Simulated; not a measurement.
# O8Ag6As2I12Be6, BLYP: a self-consistent calculation at fixed positions

Program: an electronic-structure code (development build), plane waves with its own PAW datasets. The cell is a stack of two films. It was generated, and needn't be a real material.

## Input

Lengths are in Å, energies in eV and positions fractional. Keys for the starting density, mixing and convergence are left out.

```yaml
crystal:
  lattice:
    - [6.227653, 0.108653, 0.153609]
    - [0.108564, 5.964112, -0.065921]
    - [0.589586, -0.253228, 22.720636]
  atoms:
    - { symbol: O, position: [0.670409, 0.505152, 0.174981] }
    - { symbol: O, position: [0.469656, 0.008363, 0.122611] }
    - { symbol: O, position: [0.643847, 0.815741, 0.253822] }
    - { symbol: O, position: [0.476365, 0.341646, 0.030727] }
    - { symbol: O, position: [0.980801, 0.517295, 0.250186] }
    - { symbol: O, position: [0.196158, 0.97326, 0.045997] }
    - { symbol: O, position: [0.961884, 0.834136, 0.174071] }
    - { symbol: O, position: [0.163451, 0.313137, 0.123048] }
    - { symbol: Ag, position: [0.341294, 0.643868, 0.145159] }
    - { symbol: Ag, position: [0.83988, 0.925793, 0.075598] }
    - { symbol: Ag, position: [0.317172, 0.680813, 0.010528] }
    - { symbol: Ag, position: [0.802843, 0.438447, 0.080617] }
    - { symbol: Ag, position: [0.586915, 0.173311, 0.213146] }
    - { symbol: Ag, position: [0.08064, 0.173943, 0.212412] }
    - { symbol: As, position: [0.325255, 0.162942, 0.078337] }
    - { symbol: As, position: [0.841902, 0.684656, 0.207055] }
    - { symbol: I, position: [0.574033, 0.741231, 0.458045] }
    - { symbol: I, position: [0.075213, 0.257821, 0.694952] }
    - { symbol: I, position: [0.547261, 0.751298, 0.937901] }
    - { symbol: I, position: [0.585218, 0.317351, 0.343021] }
    - { symbol: I, position: [0.069761, 0.795442, 0.581052] }
    - { symbol: I, position: [0.561899, 0.276761, 0.818306] }
    - { symbol: I, position: [0.106245, 0.734398, 0.344685] }
    - { symbol: I, position: [0.56154, 0.237467, 0.580464] }
    - { symbol: I, position: [0.065775, 0.736478, 0.821688] }
    - { symbol: I, position: [0.068506, 0.312039, 0.45592] }
    - { symbol: I, position: [0.573748, 0.791989, 0.694912] }
    - { symbol: I, position: [0.073873, 0.29374, 0.933208] }
    - { symbol: Be, position: [0.827716, 0.496971, 0.40237] }
    - { symbol: Be, position: [0.308566, 0.019316, 0.634504] }
    - { symbol: Be, position: [0.836955, 0.508384, 0.875444] }
    - { symbol: Be, position: [0.31234, 0.534598, 0.394469] }
    - { symbol: Be, position: [0.844412, 0.013987, 0.637895] }
    - { symbol: Be, position: [0.349457, 0.521193, 0.879098] }
kpoints:
  mp_grid: { grid: [3, 3, 1], shift: [0.5, 0.5, 0.0] }
magnetization:
  spin_polarized: false
scf:
  occupations: { method: fermi_dirac }
  lower_state_search: "off"
hamiltonian:
  pseudopotentials: { kind: paw }
  xc: blyp
basis:
  ecutwfc: 420
```

## Result

- Free energy: -150839.9497 eV per cell, -4436.4691 eV per atom (its zero depends on the PAW datasets)
- Energy extrapolated to zero smearing: -150839.8986 eV per cell
- Valence electrons: 408
- k-points at the start of the run: 5
- Spin: not polarised

Electrons near each atom are the smooth valence density's integral over a sphere (radii in Å: O 0.95, Ag 1.40, As 1.40, I 1.40, Be 1.31). The spheres may overlap, only waves up to 11 Å⁻¹ are summed, and the values aren't ionic charges.

| Atom | Electrons |
|---|---|
| O 1 | 5.76 |
| O 2 | 5.78 |
| O 3 | 5.66 |
| O 4 | 5.64 |
| O 5 | 5.77 |
| O 6 | 5.94 |
| O 7 | 6.33 |
| O 8 | 5.83 |
| Ag 9 | 17.88 |
| Ag 10 | 17.84 |
| Ag 11 | 18.53 |
| Ag 12 | 17.88 |
| Ag 13 | 17.91 |
| Ag 14 | 17.91 |
| As 15 | 17.28 |
| As 16 | 18.23 |
| I 17 | 15.17 |
| I 18 | 15.18 |
| I 19 | 15.50 |
| I 20 | 15.20 |
| I 21 | 15.22 |
| I 22 | 15.16 |
| I 23 | 15.23 |
| I 24 | 15.15 |
| I 25 | 15.16 |
| I 26 | 15.22 |
| I 27 | 15.14 |
| I 28 | 15.16 |
| Be 29 | 2.00 |
| Be 30 | 1.88 |
| Be 31 | 1.77 |
| Be 32 | 2.19 |
| Be 33 | 1.87 |
| Be 34 | 1.91 |

Long-wave Fourier components of the smooth valence density, as its integral over the cell times exp(-iG·r), in electrons:

| h k l | d, Å | Re | Im |
|---|---|---|---|
| 0 0 1 | 22.695 | 65.1 | -67.7 |
| 0 0 2 | 11.347 | -1.32 | -62.7 |
| 0 0 3 | 7.565 | -20.5 | -16.5 |
| 1 0 0 | 6.218 | -3.75 | -4.72 |
| 1 0 1 | 6.077 | 5.59 | -18.3 |
| 0 1 0 | 5.960 | -16.9 | 4.49 |
| 1 0 -1 | 5.921 | -20.6 | -7.91 |
| 0 1 -1 | 5.798 | -1.13 | -3.40 |
| 0 1 1 | 5.732 | -6.98 | 14.0 |
| 0 0 4 | 5.674 | -16.0 | 10.2 |
| 1 0 2 | 5.575 | -9.29 | -26.0 |
| 1 0 -2 | 5.339 | -17.4 | -25.3 |
| 0 1 -2 | 5.328 | 1.06 | 42.3 |
| 0 1 2 | 5.226 | -12.9 | -17.0 |

This state isn't known to be the ground state.
